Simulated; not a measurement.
# Cl4, r2SCAN: a self-consistent calculation at fixed positions

Program: an electronic-structure code (development build), plane waves with its own PAW datasets. The cell is a known structure type with other elements put in, then strained and with its atoms displaced. It was generated, and needn't be a real material.

## Input

Lengths are in Å, energies in eV and positions fractional. Keys for the starting density, mixing and convergence are left out.

```yaml
crystal:
  lattice:
    - [-3.063518, -0.013757, 2.052226]
    - [-0.018253, -7.996773, 0.026378]
    - [3.063322, 0.000205, 2.051934]
  atoms:
    - { symbol: Cl, position: [0.135899, 0.902612, 0.137528] }
    - { symbol: Cl, position: [0.684734, 0.593052, 0.627529] }
    - { symbol: Cl, position: [0.887892, 0.128746, 0.849384] }
    - { symbol: Cl, position: [0.380709, 0.39421, 0.429511] }
kpoints:
  mp_grid: { grid: [5, 3, 5], shift: [0.0, 0.5, 0.0] }
magnetization:
  spin_polarized: false
scf:
  occupations: { method: fermi_dirac }
  lower_state_search: "off"
hamiltonian:
  pseudopotentials: { kind: paw }
  xc: r2scan
basis:
  ecutwfc: 500
```

## Result

- Free energy: -4334.2398 eV per cell, -1083.5599 eV per atom (its zero depends on the PAW datasets)
- Energy extrapolated to zero smearing: -4334.2398 eV per cell
- Valence electrons: 28
- k-points at the start of the run: 38
- Spin: not polarised

Electrons near each atom are the smooth valence density's integral over a sphere (radii in Å: Cl 1.28). The spheres may overlap, only waves up to 11 Å⁻¹ are summed, and the values aren't ionic charges.

| Atom | Electrons |
|---|---|
| Cl 1 | 6.11 |
| Cl 2 | 6.32 |
| Cl 3 | 6.11 |
| Cl 4 | 6.32 |

Long-wave Fourier components of the smooth valence density, as its integral over the cell times exp(-iG·r), in electrons:

| h k l | d, Å | Re | Im |
|---|---|---|---|
| 0 1 0 | 7.997 | -0.65 | -1.34 |
| 0 2 0 | 3.998 | 4.33 | -0.03 |
| 1 0 0 | 3.410 | 1.08 | 0.53 |
| 0 0 1 | 3.410 | -1.39 | 1.35 |
| 1 1 0 | 3.146 | 6.90 | -1.22 |
| 0 1 1 | 3.140 | 9.25 | -0.73 |
| 0 1 -1 | 3.133 | 6.58 | 1.59 |
| 1 -1 0 | 3.128 | 7.10 | -1.62 |
| 1 0 -1 | 3.063 | 13.2 | -0.95 |
| 1 1 -1 | 2.865 | 0.43 | -0.93 |
| 1 -1 -1 | 2.856 | -0.73 | 0.31 |
| 0 3 0 | 2.666 | -1.28 | 1.15 |
| 1 2 0 | 2.605 | 7.51 | -1.55 |
| 0 2 1 | 2.598 | 6.10 | -0.86 |

This state isn't known to be the ground state.
